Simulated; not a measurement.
# Dy2Cr2O8, PBE +U: a self-consistent calculation at fixed positions

Program: an electronic-structure code (development build), plane waves with its own PAW datasets. The cell is strained, with displaced atoms. It was generated, and needn't be a real material.

## Input

Lengths are in Å, energies in eV and positions fractional. Keys for the starting density, mixing and convergence are left out.

```yaml
crystal:
  lattice:
    - [-3.566418, 3.602455, 3.132063]
    - [3.598145, -3.613291, 3.180522]
    - [3.564623, 3.611496, -3.1444]
  atoms:
    - { symbol: Dy, position: [0.020373, 0.996828, 0.011055], spin: 5.0 }
    - { symbol: Dy, position: [0.746529, 0.247846, 0.492031], spin: 5.0 }
    - { symbol: Cr, position: [0.483593, 0.48955, 0.994962], spin: -3.0 }
    - { symbol: Cr, position: [0.246321, 0.730883, 0.496132], spin: -3.0 }
    - { symbol: O, position: [0.521561, 0.343178, 0.182792] }
    - { symbol: O, position: [0.065342, 0.372704, 0.312602] }
    - { symbol: O, position: [0.138334, 0.336877, 0.81563] }
    - { symbol: O, position: [0.079697, 0.754259, 0.672953] }
    - { symbol: O, position: [0.224252, 0.918836, 0.308942] }
    - { symbol: O, position: [0.658283, 0.485378, 0.813346] }
    - { symbol: O, position: [0.576271, 0.906744, 0.67822] }
    - { symbol: O, position: [0.669067, 0.83791, 0.18041] }
kpoints:
  mp_grid: { grid: [4, 4, 4], shift: [0.5, 0.0, 0.5] }
magnetization:
  spin_polarized: true
scf:
  occupations: { method: fermi_dirac }
hamiltonian:
  pseudopotentials: { kind: paw }
  xc: pbe
  hubbard:
    sites:
      - { species: Cr, l: d, u_eff: 3.82 }
      - { species: Dy, l: f, u_eff: 4.76 }
    projectors: all-electron-ortho-atomic
basis:
  ecutwfc: 420
```

## Result

- Free energy: -32506.8360 eV per cell, -2708.9030 eV per atom (its zero depends on the PAW datasets)
- Energy extrapolated to zero smearing: -32506.8206 eV per cell
- Valence electrons: 116
- k-points at the start of the run: 32
- Spin: collinear
- Total spin moment of the cell: about 8.0 μB

Electrons near each atom are the smooth valence density's integral over a sphere (radii in Å: Dy 1.40, Cr 1.40, O 0.95). The spheres may overlap, only waves up to 11 Å⁻¹ are summed, and the values aren't ionic charges. The spin moments are the program's own, from other spheres that don't overlap.

| Atom | Electrons | Spin moment, μB |
|---|---|---|
| Dy 1 | 17.74 | 4.88 |
| Dy 2 | 17.69 | 4.91 |
| Cr 3 | 16.52 | -0.77 |
| Cr 4 | 16.29 | -0.76 |
| O 5 | 5.79 | 0.01 |
| O 6 | 5.74 | 0.03 |
| O 7 | 5.75 | 0.02 |
| O 8 | 5.78 | -0.02 |
| O 9 | 5.70 | 0.01 |
| O 10 | 5.73 | 0.01 |
| O 11 | 5.80 | 0.03 |
| O 12 | 5.75 | 0.01 |

Long-wave Fourier components of the smooth valence density, as the integral over the cell of the density times exp(-iG·r), in electrons:

| h k l | d, Å | Re | Im |
|---|---|---|---|
| 1 -1 0 | 5.084 | 0.30 | -0.95 |
| 0 0 1 | 5.082 | -0.14 | -2.19 |
| 0 1 0 | 4.760 | 0.60 | -2.84 |
| 0 1 -1 | 4.758 | 4.35 | 4.54 |
| 1 0 0 | 4.742 | 2.70 | -0.51 |
| 1 0 -1 | 4.712 | 1.00 | -3.10 |
| 1 -1 1 | 3.607 | 54.2 | -3.52 |
| 1 -1 -1 | 3.581 | 55.2 | -1.00 |
| 1 1 -1 | 3.156 | 0.83 | 0.94 |
| 1 -2 1 | 2.879 | -6.56 | -6.68 |
| 1 -2 0 | 2.872 | -3.21 | 1.20 |
| 1 0 1 | 2.871 | -2.74 | -0.63 |
| 0 1 1 | 2.868 | -3.81 | -5.82 |
| 0 1 -2 | 2.867 | -6.36 | 5.48 |

This state isn't known to be the ground state. An open f shell has many self-consistent states, and a run often ends in a higher one.
